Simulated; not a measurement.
# CePb3, a composed functional: a self-consistent calculation at fixed positions

Program: an electronic-structure code (development build), plane waves with its own PAW datasets. The cell is a crystal's, with a point defect. It was generated, and needn't be a real material.

## Input

Lengths are in Å, energies in eV and positions fractional. Keys for the starting density, mixing and convergence are left out.

```yaml
crystal:
  lattice:
    - [5.077112, -0.072156, -0.015664]
    - [-0.072156, 4.946068, -0.12769]
    - [-0.015664, -0.12769, 4.980512]
  atoms:
    - { symbol: Ce, position: [0.018493, 0.51054, 0.516588] }
    - { symbol: Pb, position: [0.491531, 0.003466, 0.492331] }
    - { symbol: Pb, position: [0.504054, 0.490779, 0.990145] }
    - { symbol: Pb, position: [0.03044, 0.010841, 0.006935] }
kpoints:
  mp_grid: { grid: [4, 4, 4], shift: [0.5, 0.0, 0.0] }
magnetization:
  spin_polarized: false
scf:
  occupations: { method: fermi_dirac, width: 0.0215 }
  lower_state_search: "off"
hamiltonian:
  pseudopotentials: { kind: paw }
  xc: { exchange: pbe, correlation: lda }
basis:
  ecutwfc: 420
```

## Result

- Free energy: -42652.9405 eV per cell, -10663.2351 eV per atom (its zero depends on the PAW datasets)
- Energy extrapolated to zero smearing: -42652.9353 eV per cell
- Valence electrons: 54
- k-points at the start of the run: 32
- Spin: not polarised

Electrons near each atom are the smooth valence density's integral over a sphere (radii in Å: Ce 1.40, Pb 1.40). The spheres may overlap, only waves up to 11 Å⁻¹ are summed, and the values aren't ionic charges.

| Atom | Electrons |
|---|---|
| Ce 1 | 9.33 |
| Pb 2 | 12.08 |
| Pb 3 | 12.07 |
| Pb 4 | 12.09 |

Long-wave Fourier components of the smooth valence density, as its integral over the cell times exp(-iG·r), in electrons:

| h k l | d, Å | Re | Im |
|---|---|---|---|
| 1 0 0 | 5.075 | -2.94 | -3.36 |
| 0 0 1 | 4.976 | 2.74 | 0.53 |
| 0 1 0 | 4.940 | 2.73 | -1.06 |
| 0 1 -1 | 3.599 | -2.92 | 0.68 |
| 1 -1 0 | 3.592 | 2.91 | -2.17 |
| 1 0 -1 | 3.566 | 2.93 | -0.41 |
| 1 0 1 | 3.540 | 2.88 | -0.17 |
| 1 1 0 | 3.490 | 2.84 | -1.16 |
| 0 1 1 | 3.418 | -3.13 | -3.13 |
| 1 -1 1 | 2.958 | 26.5 | -1.19 |
| 1 1 -1 | 2.914 | 26.0 | -2.24 |
| 1 -1 -1 | 2.869 | 25.6 | -1.18 |
| 1 1 1 | 2.803 | 24.3 | -2.01 |
| 2 0 0 | 2.538 | 21.1 | -2.77 |

This state isn't known to be the ground state.
